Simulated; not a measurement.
# Fe5Au, LDA: a self-consistent calculation at fixed positions

Program: an electronic-structure code (development build), plane waves with its own PAW datasets. The cell is a known structure type with other elements put in, then strained and with its atoms displaced. It was generated, and needn't be a real material.

## Input

Lengths are in Å, energies in eV and positions fractional. Keys for the starting density, mixing and convergence are left out.

```yaml
crystal:
  lattice:
    - [2.347444, 4.137396, -0.028421]
    - [-2.496656, 4.223543, -0.006708]
    - [-0.018101, -0.016908, 3.996031]
  atoms:
    - { symbol: Fe, position: [0.488797, 0.479337, 0.421421] }
    - { symbol: Fe, position: [0.50943, 0.007197, 0.49523] }
    - { symbol: Fe, position: [0.006729, 0.514895, 0.475716] }
    - { symbol: Au, position: [0.04706, 0.932688, 0.942909] }
    - { symbol: Fe, position: [0.265102, 0.344033, 0.03647] }
    - { symbol: Fe, position: [0.656792, 0.715585, 0.033135] }
kpoints:
  mp_grid: { grid: [4, 4, 5], shift: [0.5, 0.0, 0.0] }
magnetization:
  spin_polarized: false
scf:
  occupations: { method: fermi_dirac }
  lower_state_search: "off"
hamiltonian:
  pseudopotentials: { kind: paw }
  xc: lda
basis:
  ecutwfc: 420
```

## Result

- Free energy: -34960.0390 eV per cell, -5826.6732 eV per atom (its zero depends on the PAW datasets)
- Energy extrapolated to zero smearing: -34959.7854 eV per cell
- Valence electrons: 99
- k-points at the start of the run: 40
- Spin: not polarised

Electrons near each atom are the smooth valence density's integral over a sphere (radii in Å: Fe 1.40, Au 1.40). The spheres may overlap, only waves up to 11 Å⁻¹ are summed, and the values aren't ionic charges.

| Atom | Electrons |
|---|---|
| Fe 1 | 16.10 |
| Fe 2 | 16.07 |
| Fe 3 | 16.35 |
| Au 4 | 17.84 |
| Fe 5 | 16.37 |
| Fe 6 | 16.13 |

Long-wave Fourier components of the smooth valence density, as its integral over the cell times exp(-iG·r), in electrons:

| h k l | d, Å | Re | Im |
|---|---|---|---|
| 0 1 0 | 4.256 | -10.0 | 6.91 |
| 1 1 0 | 4.178 | -18.4 | 6.57 |
| 1 0 0 | 4.126 | -7.80 | -7.10 |
| 0 0 1 | 3.996 | 1.37 | -9.32 |
| 0 1 1 | 2.918 | 8.84 | 19.1 |
| 0 1 -1 | 2.908 | 12.9 | -5.44 |
| 1 1 -1 | 2.900 | 6.11 | -8.68 |
| 1 0 -1 | 2.888 | 12.8 | -13.5 |
| 1 1 1 | 2.875 | 7.60 | 0.10 |
| 1 0 1 | 2.853 | 12.9 | 4.94 |
| 1 2 0 | 2.453 | 16.6 | -1.49 |
| 1 -1 0 | 2.421 | 15.1 | 1.25 |
| 2 1 0 | 2.378 | 16.1 | 1.10 |
| 0 2 0 | 2.128 | 19.8 | 10.2 |

This state isn't known to be the ground state.
